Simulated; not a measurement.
# Si2Er2Ru2, a composed functional: a self-consistent calculation at fixed positions

Program: an electronic-structure code (development build), plane waves with its own PAW datasets. The cell is a known structure type with other elements put in, at an estimated volume. It was generated, and needn't be a real material.

## Input

Lengths are in Å, energies in eV and positions fractional. Keys for the starting density, mixing and convergence are left out.

```yaml
crystal:
  lattice:
    - [4.09299825, 0.0, 0.0]
    - [0.0, 4.09299825, 0.0]
    - [0.0, 0.0, 6.8796582]
  atoms:
    - { symbol: Si, position: [0.25, 0.25, 0.175] }
    - { symbol: Si, position: [0.75, 0.75, 0.825] }
    - { symbol: Er, position: [0.25, 0.25, 0.679] }
    - { symbol: Er, position: [0.75, 0.75, 0.321] }
    - { symbol: Ru, position: [0.75, 0.25, 0.0] }
    - { symbol: Ru, position: [0.25, 0.75, 0.0] }
kpoints:
  mp_grid: { grid: [5, 5, 3], shift: [0.5, 0.5, 0.5] }
magnetization:
  spin_polarized: false
scf:
  occupations: { method: fermi_dirac }
  lower_state_search: "off"
hamiltonian:
  pseudopotentials: { kind: paw }
  xc:
    exchange: { pbe: { weight: 1.0, kappa: 0.614, mu: 0.2389 } }
    correlation: pbe
basis:
  ecutwfc: 420
```

## Result

- Free energy: -37258.4430 eV per cell, -6209.7405 eV per atom (its zero depends on the PAW datasets)
- Energy extrapolated to zero smearing: -37257.8555 eV per cell
- Valence electrons: 84
- k-points at the start of the run: 12
- Spin: not polarised

Electrons near each atom are the smooth valence density's integral over a sphere (radii in Å: Si 1.40, Er 1.40, Ru 1.40). The spheres may overlap, only waves up to 11 Å⁻¹ are summed, and the values aren't ionic charges.

| Atom | Electrons |
|---|---|
| Si 1 | 3.95 |
| Si 2 | 3.95 |
| Er 3 | 20.04 |
| Er 4 | 20.04 |
| Ru 5 | 15.58 |
| Ru 6 | 15.58 |

Long-wave Fourier components of the smooth valence density, as the integral over the cell of the density times exp(-iG·r), in electrons:

| h k l | d, Å | Re | Im |
|---|---|---|---|
| 0 0 1 | 6.880 | 14.7 | 0.00 |
| 0 1 1 | 3.518 | 25.9 | 0.00 |
| 0 1 -1 | 3.518 | -25.9 | 0.00 |
| 1 0 1 | 3.518 | 25.9 | 0.00 |
| 1 0 -1 | 3.518 | -25.9 | 0.00 |
| 0 0 2 | 3.440 | -0.12 | 0.00 |
| 1 1 0 | 2.894 | -11.7 | 0.00 |
| 1 -1 0 | 2.894 | 11.7 | 0.00 |
| 1 1 1 | 2.668 | 28.1 | 0.00 |
| 1 1 -1 | 2.668 | 28.1 | 0.00 |
| 1 -1 1 | 2.668 | -28.1 | 0.00 |
| 1 -1 -1 | 2.668 | -28.1 | 0.00 |
| 0 1 2 | 2.633 | -21.8 | 0.00 |
| 0 1 -2 | 2.633 | 21.8 | 0.00 |

This state isn't known to be the ground state. Spin polarisation was switched off, and a magnetic state may lie much lower.
